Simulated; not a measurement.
# Cr2O2S4Nd2, PBE: a self-consistent calculation at fixed positions

Program: an electronic-structure code (development build), plane waves with its own PAW datasets. The cell is disordered. It was generated, and needn't be a real material.

## Input

Lengths are in Å, energies in eV and positions fractional. Keys for the starting density, mixing and convergence are left out.

```yaml
crystal:
  lattice:
    - [5.337288, -0.367235, -0.326686]
    - [-0.869148, 5.002226, -0.75447]
    - [0.545042, 1.291572, 6.597091]
  atoms:
    - { symbol: Cr, position: [0.212237, 0.982415, 0.992919] }
    - { symbol: Cr, position: [0.415019, 0.746954, 0.669526] }
    - { symbol: O, position: [0.008798, 0.68188, 0.786284] }
    - { symbol: O, position: [0.927238, 0.168335, 0.157377] }
    - { symbol: S, position: [0.196503, 0.077593, 0.353151] }
    - { symbol: S, position: [0.225119, 0.239333, 0.66785] }
    - { symbol: Nd, position: [0.752076, 0.359717, 0.527881] }
    - { symbol: Nd, position: [0.627966, 0.498115, 0.039903] }
    - { symbol: S, position: [0.780815, 0.034298, 0.877021] }
    - { symbol: S, position: [0.204054, 0.596011, 0.279371] }
kpoints:
  mp_grid: { grid: [4, 4, 3], shift: [0.5, 0.0, 0.0] }
magnetization:
  spin_polarized: false
scf:
  occupations: { method: fermi_dirac }
  lower_state_search: "off"
hamiltonian:
  pseudopotentials: { kind: paw }
  xc: pbe
basis:
  ecutwfc: 420
```

## Result

- Free energy: -26156.2538 eV per cell, -2615.6254 eV per atom (its zero depends on the PAW datasets)
- Energy extrapolated to zero smearing: -26155.5987 eV per cell
- Valence electrons: 92
- k-points at the start of the run: 24
- Spin: not polarised

Electrons near each atom are the smooth valence density's integral over a sphere (radii in Å: Cr 1.40, O 0.95, S 1.32, Nd 1.40). The spheres may overlap, only waves up to 11 Å⁻¹ are summed, and the values aren't ionic charges.

| Atom | Electrons |
|---|---|
| Cr 1 | 13.17 |
| Cr 2 | 13.01 |
| O 3 | 5.50 |
| O 4 | 5.51 |
| S 5 | 5.31 |
| S 6 | 5.39 |
| Nd 7 | 11.52 |
| Nd 8 | 11.52 |
| S 9 | 5.34 |
| S 10 | 5.23 |

Long-wave Fourier components of the smooth valence density, as its integral over the cell times exp(-iG·r), in electrons:

| h k l | d, Å | Re | Im |
|---|---|---|---|
| 0 0 1 | 6.741 | 7.95 | 10.7 |
| 1 0 0 | 5.220 | 0.03 | -6.38 |
| 0 1 0 | 4.997 | 0.07 | 0.47 |
| 1 0 1 | 4.157 | 5.63 | -8.52 |
| 1 -1 0 | 4.104 | -3.51 | -8.80 |
| 1 0 -1 | 4.098 | 2.31 | 4.55 |
| 0 1 1 | 4.077 | -2.23 | 3.64 |
| 0 1 -1 | 3.955 | 21.9 | 2.50 |
| 1 -1 -1 | 3.529 | 13.9 | -4.67 |
| 1 -1 1 | 3.483 | 9.88 | -16.0 |
| 0 0 2 | 3.370 | 6.81 | -11.5 |
| 1 1 0 | 3.259 | 19.9 | -23.5 |
| 1 1 1 | 2.969 | 4.04 | -5.11 |
| 1 1 -1 | 2.901 | 3.60 | -0.44 |

This state isn't known to be the ground state.
